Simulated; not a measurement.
# Sb2Te2Ca, PBE: a self-consistent calculation at fixed positions

Program: an electronic-structure code (development build), plane waves with its own PAW datasets. The cell is a known structure type with other elements put in, then strained and with its atoms displaced. It was generated, and needn't be a real material.

## Input

Lengths are in Å, energies in eV and positions fractional. Keys for the starting density, mixing and convergence are left out.

```yaml
crystal:
  lattice:
    - [2.070827, 3.578626, -0.007782]
    - [-2.064633, 3.57505, 0.000964]
    - [-0.022905, -2.393938, 9.85964]
  atoms:
    - { symbol: Sb, position: [0.395995, 0.365091, 0.182647] }
    - { symbol: Sb, position: [0.610224, 0.606131, 0.817333] }
    - { symbol: Te, position: [0.795557, 0.799052, 0.353214] }
    - { symbol: Te, position: [0.228179, 0.198346, 0.649251] }
    - { symbol: Ca, position: [0.0239, 0.991479, 0.006529] }
kpoints:
  mp_grid: { grid: [5, 5, 2], shift: [0.0, 0.0, 0.5] }
magnetization:
  spin_polarized: false
scf:
  occupations: { method: fermi_dirac }
  lower_state_search: "off"
hamiltonian:
  pseudopotentials: { kind: paw }
  xc: pbe
basis:
  ecutwfc: 420
```

## Result

- Free energy: -28744.7566 eV per cell, -5748.9513 eV per atom (its zero depends on the PAW datasets)
- Energy extrapolated to zero smearing: -28744.6780 eV per cell
- Valence electrons: 72
- k-points at the start of the run: 25
- Spin: not polarised

Electrons near each atom are the smooth valence density's integral over a sphere (radii in Å: Sb 1.40, Te 1.40, Ca 1.40). The spheres may overlap, only waves up to 11 Å⁻¹ are summed, and the values aren't ionic charges.

| Atom | Electrons |
|---|---|
| Sb 1 | 13.23 |
| Sb 2 | 13.19 |
| Te 3 | 14.01 |
| Te 4 | 14.01 |
| Ca 5 | 8.65 |

Long-wave Fourier components of the smooth valence density, as its integral over the cell times exp(-iG·r), in electrons:

| h k l | d, Å | Re | Im |
|---|---|---|---|
| 0 0 1 | 9.857 | 2.85 | -0.25 |
| 0 0 2 | 4.929 | -15.4 | -0.53 |
| 1 0 0 | 3.555 | -4.96 | -1.00 |
| 0 1 0 | 3.553 | -1.52 | -0.94 |
| 1 1 -1 | 3.552 | -8.20 | -1.71 |
| 1 0 -1 | 3.486 | -7.95 | 0.47 |
| 0 1 -1 | 3.475 | -7.21 | 0.84 |
| 1 1 0 | 3.475 | -9.09 | 0.76 |
| 0 0 3 | 3.286 | 6.58 | -1.19 |
| 0 1 1 | 3.224 | 0.02 | -1.50 |
| 1 1 -2 | 3.222 | 4.75 | -1.96 |
| 1 0 1 | 3.218 | 2.12 | -1.89 |
| 1 0 -2 | 3.071 | 40.2 | -1.74 |
| 1 1 1 | 3.058 | 40.2 | -0.86 |

This state isn't known to be the ground state.
